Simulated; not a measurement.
# S8Sm4Cu4, r2SCAN: a self-consistent calculation at fixed positions

Program: an electronic-structure code (development build), plane waves with its own PAW datasets. The cell is strained, with displaced atoms. It was generated, and needn't be a real material.

## Input

Lengths are in Å, energies in eV and positions fractional. Keys for the starting density, mixing and convergence are left out.

```yaml
crystal:
  lattice:
    - [6.416809, -0.003053, 0.072407]
    - [-0.003353, 7.169792, -0.136724]
    - [-0.901507, -0.128556, 6.700721]
  atoms:
    - { symbol: S, position: [0.569403, 0.281002, 0.006248] }
    - { symbol: S, position: [0.42462, 0.765349, 0.4934] }
    - { symbol: S, position: [0.43449, 0.715332, 0.000423] }
    - { symbol: S, position: [0.575504, 0.230542, 0.496174] }
    - { symbol: Sm, position: [0.297731, 0.044834, 0.19415] }
    - { symbol: Sm, position: [0.684129, 0.556904, 0.310767] }
    - { symbol: Sm, position: [0.695047, 0.960998, 0.791202] }
    - { symbol: Sm, position: [0.319385, 0.472356, 0.667684] }
    - { symbol: S, position: [0.099496, 0.379078, 0.286915] }
    - { symbol: S, position: [0.903892, 0.885359, 0.213965] }
    - { symbol: S, position: [0.934209, 0.611322, 0.715053] }
    - { symbol: S, position: [0.107036, 0.126902, 0.771435] }
    - { symbol: Cu, position: [0.08128, 0.650673, 0.072705] }
    - { symbol: Cu, position: [0.896053, 0.168799, 0.438408] }
    - { symbol: Cu, position: [0.901636, 0.355239, 0.933708] }
    - { symbol: Cu, position: [0.091176, 0.846852, 0.568273] }
kpoints:
  mp_grid: { grid: [3, 3, 3], shift: [0.0, 0.0, 0.0] }
magnetization:
  spin_polarized: false
scf:
  occupations: { method: fermi_dirac }
  lower_state_search: standard
hamiltonian:
  pseudopotentials: { kind: paw }
  xc: r2scan
basis:
  ecutwfc: 500
```

## Result

- Free energy: -66807.6204 eV per cell, -4175.4763 eV per atom (its zero depends on the PAW datasets)
- Energy extrapolated to zero smearing: -66807.1607 eV per cell
- Valence electrons: 188
- k-points at the start of the run: 14
- Spin: not polarised

Electrons near each atom are the smooth valence density's integral over a sphere (radii in Å: S 1.32, Sm 1.40, Cu 1.40). The spheres may overlap, only waves up to 11 Å⁻¹ are summed, and the values aren't ionic charges.

| Atom | Electrons |
|---|---|
| S 1 | 5.43 |
| S 2 | 5.57 |
| S 3 | 5.45 |
| S 4 | 5.56 |
| Sm 5 | 13.62 |
| Sm 6 | 13.69 |
| Sm 7 | 13.61 |
| Sm 8 | 13.73 |
| S 9 | 5.46 |
| S 10 | 5.45 |
| S 11 | 5.48 |
| S 12 | 5.41 |
| Cu 13 | 18.62 |
| Cu 14 | 18.69 |
| Cu 15 | 18.57 |
| Cu 16 | 18.65 |

Long-wave Fourier components of the smooth valence density, as the integral over the cell of the density times exp(-iG·r), in electrons:

| h k l | d, Å | Re | Im |
|---|---|---|---|
| 0 1 0 | 7.166 | -3.63 | 0.87 |
| 0 0 1 | 6.707 | -4.49 | -0.84 |
| 1 0 0 | 6.369 | 37.8 | 1.60 |
| 0 1 -1 | 4.993 | -17.9 | -0.79 |
| 1 0 -1 | 4.929 | 2.87 | 0.95 |
| 0 1 1 | 4.806 | -17.9 | 1.81 |
| 1 -1 0 | 4.774 | -20.3 | -0.74 |
| 1 1 0 | 4.747 | 20.4 | -0.23 |
| 1 0 1 | 4.360 | 0.91 | 1.20 |
| 1 1 -1 | 4.107 | -9.00 | -4.07 |
| 1 -1 -1 | 4.017 | -5.73 | -2.74 |
| 1 -1 1 | 3.773 | -47.7 | -6.34 |
| 1 1 1 | 3.678 | -50.8 | 0.41 |
| 0 2 0 | 3.583 | -0.08 | -2.47 |

This state isn't known to be the ground state. Spin polarisation was switched off, and a magnetic state may lie much lower.
